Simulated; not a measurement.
# Ta2S6, r2SCAN: a self-consistent calculation at fixed positions

Program: an electronic-structure code (development build), plane waves with its own PAW datasets. The cell is a known structure type with other elements put in, then strained and with its atoms displaced. It was generated, and needn't be a real material.

## Input

Lengths are in Å, energies in eV and positions fractional. Keys for the starting density, mixing and convergence are left out.

```yaml
crystal:
  lattice:
    - [1.632036, 2.800389, 0.091284]
    - [-1.690589, 2.834195, 0.043715]
    - [0.250882, 0.411072, 16.982218]
  atoms:
    - { symbol: Ta, position: [0.381071, 0.314688, 0.248187] }
    - { symbol: Ta, position: [0.667494, 0.644527, 0.757068] }
    - { symbol: S, position: [0.945969, 0.019317, 0.161004] }
    - { symbol: S, position: [0.972739, 0.983525, 0.656658] }
    - { symbol: S, position: [0.085601, 0.968609, 0.355326] }
    - { symbol: S, position: [0.990265, 0.968867, 0.836343] }
    - { symbol: S, position: [0.99062, 0.073862, 0.003577] }
    - { symbol: S, position: [0.003686, 0.008562, 0.505378] }
kpoints:
  mp_grid: { grid: [6, 6, 1], shift: [0.5, 0.0, 0.0] }
magnetization:
  spin_polarized: false
scf:
  occupations: { method: fermi_dirac }
  lower_state_search: "off"
hamiltonian:
  pseudopotentials: { kind: paw }
  xc: r2scan
basis:
  ecutwfc: 500
```

## Result

- Free energy: -25325.3233 eV per cell, -3165.6654 eV per atom (its zero depends on the PAW datasets)
- Energy extrapolated to zero smearing: -25325.2281 eV per cell
- Valence electrons: 62
- k-points at the start of the run: 18
- Spin: not polarised

Electrons near each atom are the smooth valence density's integral over a sphere (radii in Å: Ta 1.40, S 1.32). The spheres may overlap, only waves up to 11 Å⁻¹ are summed, and the values aren't ionic charges.

| Atom | Electrons |
|---|---|
| Ta 1 | 11.42 |
| Ta 2 | 11.55 |
| S 3 | 5.68 |
| S 4 | 5.41 |
| S 5 | 5.32 |
| S 6 | 5.74 |
| S 7 | 4.80 |
| S 8 | 4.84 |

Long-wave Fourier components of the smooth valence density, as its integral over the cell times exp(-iG·r), in electrons:

| h k l | d, Å | Re | Im |
|---|---|---|---|
| 0 0 1 | 16.962 | 0.00 | 0.37 |
| 0 0 2 | 8.481 | -20.9 | 0.36 |
| 0 0 3 | 5.654 | -2.12 | -1.02 |
| 0 0 4 | 4.240 | 14.7 | -1.27 |
| 0 0 5 | 3.392 | 4.31 | 0.18 |
| 0 1 0 | 2.888 | 7.49 | -1.02 |
| 0 1 -1 | 2.847 | 10.4 | 0.15 |
| 0 1 1 | 2.846 | -11.6 | -2.23 |
| 1 0 0 | 2.833 | 5.69 | 1.42 |
| 0 0 6 | 2.827 | 1.19 | -0.28 |
| 1 0 1 | 2.818 | -10.3 | 3.31 |
| 1 1 0 | 2.814 | 8.67 | 0.04 |
| 1 1 1 | 2.798 | 9.60 | -0.28 |
| 1 0 -1 | 2.772 | 9.58 | -0.58 |

This state isn't known to be the ground state.
